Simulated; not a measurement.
# Co4Sc2, BLYP: a self-consistent calculation at fixed positions

Program: an electronic-structure code (development build), plane waves with its own PAW datasets. The cell is a known structure type with other elements put in, at an estimated volume. It was generated, and needn't be a real material.

## Input

Lengths are in Å, energies in eV and positions fractional. Keys for the starting density, mixing and convergence are left out.

```yaml
crystal:
  lattice:
    - [0.0, 3.424495, 3.424495]
    - [3.424495, 0.0, 3.424495]
    - [3.424495, 3.424495, 0.0]
  atoms:
    - { symbol: Co, position: [0.625, 0.625, 0.625] }
    - { symbol: Co, position: [0.125, 0.625, 0.625] }
    - { symbol: Co, position: [0.625, 0.625, 0.125] }
    - { symbol: Co, position: [0.625, 0.125, 0.625] }
    - { symbol: Sc, position: [0.0, 0.0, 0.0] }
    - { symbol: Sc, position: [0.25, 0.25, 0.25] }
kpoints:
  mp_grid: { grid: [5, 5, 5], shift: [0.0, 0.0, 0.0] }
magnetization:
  spin_polarized: false
scf:
  occupations: { method: fermi_dirac }
  lower_state_search: "off"
hamiltonian:
  pseudopotentials: { kind: paw }
  xc: blyp
basis:
  ecutwfc: 420
```

## Result

- Free energy: -24823.0197 eV per cell, -4137.1699 eV per atom (its zero depends on the PAW datasets)
- Energy extrapolated to zero smearing: -24822.8949 eV per cell
- Valence electrons: 90
- k-points at the start of the run: 10
- Spin: not polarised

Electrons near each atom are the smooth valence density's integral over a sphere (radii in Å: Co 1.39, Sc 1.40). The spheres may overlap, only waves up to 11 Å⁻¹ are summed, and the values aren't ionic charges.

| Atom | Electrons |
|---|---|
| Co 1 | 17.03 |
| Co 2 | 17.03 |
| Co 3 | 17.03 |
| Co 4 | 17.03 |
| Sc 5 | 9.79 |
| Sc 6 | 9.79 |

Long-wave Fourier components of the smooth valence density, as its integral over the cell times exp(-iG·r), in electrons:

| h k l | d, Å | Re | Im |
|---|---|---|---|
| 1 1 1 | 3.954 | -12.3 | -12.3 |
| 0 0 1 | 3.954 | -12.3 | 12.3 |
| 0 1 0 | 3.954 | -12.3 | 12.3 |
| 1 0 0 | 3.954 | -12.3 | 12.3 |
| 1 1 2 | 2.421 | 10.2 | 0.00 |
| 1 2 1 | 2.421 | 10.2 | 0.00 |
| 1 -1 0 | 2.421 | 10.2 | 0.00 |
| 2 1 1 | 2.421 | 10.2 | 0.00 |
| 0 1 -1 | 2.421 | 10.2 | 0.00 |
| 1 0 -1 | 2.421 | 10.2 | 0.00 |
| 0 2 1 | 2.065 | 18.2 | 18.2 |
| 1 2 2 | 2.065 | 18.2 | -18.2 |
| 2 0 1 | 2.065 | 18.2 | 18.2 |
| 2 1 2 | 2.065 | 18.2 | -18.2 |

This state isn't known to be the ground state.
